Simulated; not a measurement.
# CoF6Pt, r2SCAN: a self-consistent calculation at fixed positions

Program: an electronic-structure code (development build), plane waves with its own PAW datasets. The cell is a known structure type with other elements put in, then strained and with its atoms displaced. It was generated, and needn't be a real material.

## Input

Lengths are in Å, energies in eV and positions fractional. Keys for the starting density, mixing and convergence are left out.

```yaml
crystal:
  lattice:
    - [4.849248, 0.005719, -0.045421]
    - [-2.419671, 4.274688, 0.021483]
    - [-2.464985, 1.421678, 4.602164]
  atoms:
    - { symbol: Co, position: [0.502485, 0.518454, 0.494406] }
    - { symbol: F, position: [0.252174, 0.127178, 0.754353] }
    - { symbol: F, position: [0.885104, 0.367815, 0.758632] }
    - { symbol: F, position: [0.632006, 0.760599, 0.758427] }
    - { symbol: F, position: [0.76199, 0.888255, 0.246979] }
    - { symbol: F, position: [0.119659, 0.631609, 0.247283] }
    - { symbol: F, position: [0.36934, 0.238225, 0.246808] }
    - { symbol: Pt, position: [0.007911, 0.003885, 0.017277] }
kpoints:
  mp_grid: { grid: [5, 5, 4], shift: [0.0, 0.5, 0.0] }
magnetization:
  spin_polarized: true
scf:
  occupations: { method: fermi_dirac }
hamiltonian:
  pseudopotentials: { kind: paw }
  xc: r2scan
basis:
  ecutwfc: 500
```

## Result

- Free energy: -22523.3116 eV per cell, -2815.4140 eV per atom (its zero depends on the PAW datasets)
- Energy extrapolated to zero smearing: -22523.3115 eV per cell
- Valence electrons: 77
- k-points at the start of the run: 51
- Spin: collinear
- Total spin moment of the cell: about 3.0 μB

Electrons near each atom are the smooth valence density's integral over a sphere (radii in Å: Co 1.39, F 0.96, Pt 1.40). The spheres may overlap, only waves up to 11 Å⁻¹ are summed, and the values aren't ionic charges. The spin moments are the program's own, from other spheres that don't overlap.

| Atom | Electrons | Spin moment, μB |
|---|---|---|
| Co 1 | 16.82 | 2.53 |
| F 2 | 6.76 | 0.04 |
| F 3 | 6.82 | 0.03 |
| F 4 | 6.79 | 0.04 |
| F 5 | 6.85 | 0.03 |
| F 6 | 6.84 | 0.04 |
| F 7 | 6.86 | 0.03 |
| Pt 8 | 18.26 | 0.03 |

Long-wave Fourier components of the smooth valence density, as the integral over the cell of the density times exp(-iG·r), in electrons:

| h k l | d, Å | Re | Im |
|---|---|---|---|
| 0 0 1 | 4.579 | 0.58 | -1.94 |
| 0 1 0 | 4.085 | 0.79 | 0.84 |
| 1 -1 -1 | 4.047 | 0.54 | 0.16 |
| 1 0 0 | 4.018 | 0.22 | -0.55 |
| 0 1 1 | 3.630 | 30.3 | -3.11 |
| 1 0 -1 | 3.624 | 30.3 | 0.65 |
| 1 -1 0 | 3.567 | 29.9 | 1.20 |
| 1 -1 -2 | 2.683 | 17.3 | 2.13 |
| 0 1 -1 | 2.679 | 16.7 | -0.61 |
| 1 0 1 | 2.643 | 16.8 | -1.36 |
| 1 1 0 | 2.461 | 5.78 | -1.50 |
| 1 -2 -1 | 2.456 | 6.12 | 2.91 |
| 2 -1 -1 | 2.424 | 6.22 | 1.17 |
| 1 0 -2 | 2.320 | -3.12 | 2.36 |

This state isn't known to be the ground state.
